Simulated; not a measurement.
# N3P3Ti3, PBEsol: a self-consistent calculation at fixed positions

Program: an electronic-structure code (development build), plane waves with its own PAW datasets. The cell is a known structure type with other elements put in, then strained and with its atoms displaced. It was generated, and needn't be a real material.

## Input

Lengths are in Å, energies in eV and positions fractional. Keys for the starting density, mixing and convergence are left out.

```yaml
crystal:
  lattice:
    - [6.311296, 0.00518, 0.000478]
    - [-3.151162, 5.440715, -0.002581]
    - [0.000246, -0.00139, 3.23559]
  atoms:
    - { symbol: "N", position: [0.234832, 0.999869, 0.968639] }
    - { symbol: "N", position: [0.743313, 0.732332, 0.005268] }
    - { symbol: "N", position: [0.005633, 0.258534, 0.966499] }
    - { symbol: P, position: [0.303724, 0.660496, 0.98554] }
    - { symbol: P, position: [0.666902, 0.354054, 0.013242] }
    - { symbol: Ti, position: [0.598621, 0.987513, 0.51365] }
    - { symbol: Ti, position: [0.399414, 0.378627, 0.464367] }
    - { symbol: Ti, position: [0.974424, 0.596075, 0.498695] }
    - { symbol: P, position: [0.979397, 0.980476, 0.477327] }
kpoints:
  mp_grid: { grid: [4, 4, 6], shift: [0.0, 0.5, 0.5] }
magnetization:
  spin_polarized: false
scf:
  occupations: { method: cold, width: 0.0113 }
  lower_state_search: "off"
hamiltonian:
  pseudopotentials: { kind: paw }
  xc: pbesol
basis:
  ecutwfc: 420
```

## Result

- Free energy: -10774.6069 eV per cell, -1197.1785 eV per atom (its zero depends on the PAW datasets)
- Energy extrapolated to zero smearing: -10774.6069 eV per cell
- Valence electrons: 66
- k-points at the start of the run: 48
- Spin: not polarised

Electrons near each atom are the smooth valence density's integral over a sphere (radii in Å: N 1.02, P 1.39, Ti 1.40). The spheres may overlap, only waves up to 11 Å⁻¹ are summed, and the values aren't ionic charges.

| Atom | Electrons |
|---|---|
| N 1 | 4.50 |
| N 2 | 4.56 |
| N 3 | 4.47 |
| P 4 | 4.75 |
| P 5 | 5.03 |
| Ti 6 | 10.92 |
| Ti 7 | 11.03 |
| Ti 8 | 11.22 |
| P 9 | 4.74 |

Long-wave Fourier components of the smooth valence density, as its integral over the cell times exp(-iG·r), in electrons:

| h k l | d, Å | Re | Im |
|---|---|---|---|
| 1 0 0 | 5.464 | -1.18 | 1.57 |
| 1 -1 0 | 5.456 | -0.34 | -2.61 |
| 0 1 0 | 5.443 | -2.45 | 0.16 |
| 0 0 1 | 3.236 | -10.4 | -0.09 |
| 2 -1 0 | 3.156 | -6.90 | -9.62 |
| 1 1 0 | 3.148 | -9.67 | 7.86 |
| 1 -2 0 | 3.144 | -6.57 | 12.1 |
| 1 0 -1 | 2.784 | 4.84 | -2.69 |
| 1 -1 1 | 2.784 | 3.00 | -1.45 |
| 1 0 1 | 2.784 | 4.40 | -0.23 |
| 0 1 -1 | 2.782 | 3.61 | -2.03 |
| 1 -1 -1 | 2.782 | 4.82 | 3.05 |
| 0 1 1 | 2.780 | 2.54 | 2.28 |
| 2 0 0 | 2.732 | 7.17 | 1.19 |

This state isn't known to be the ground state.
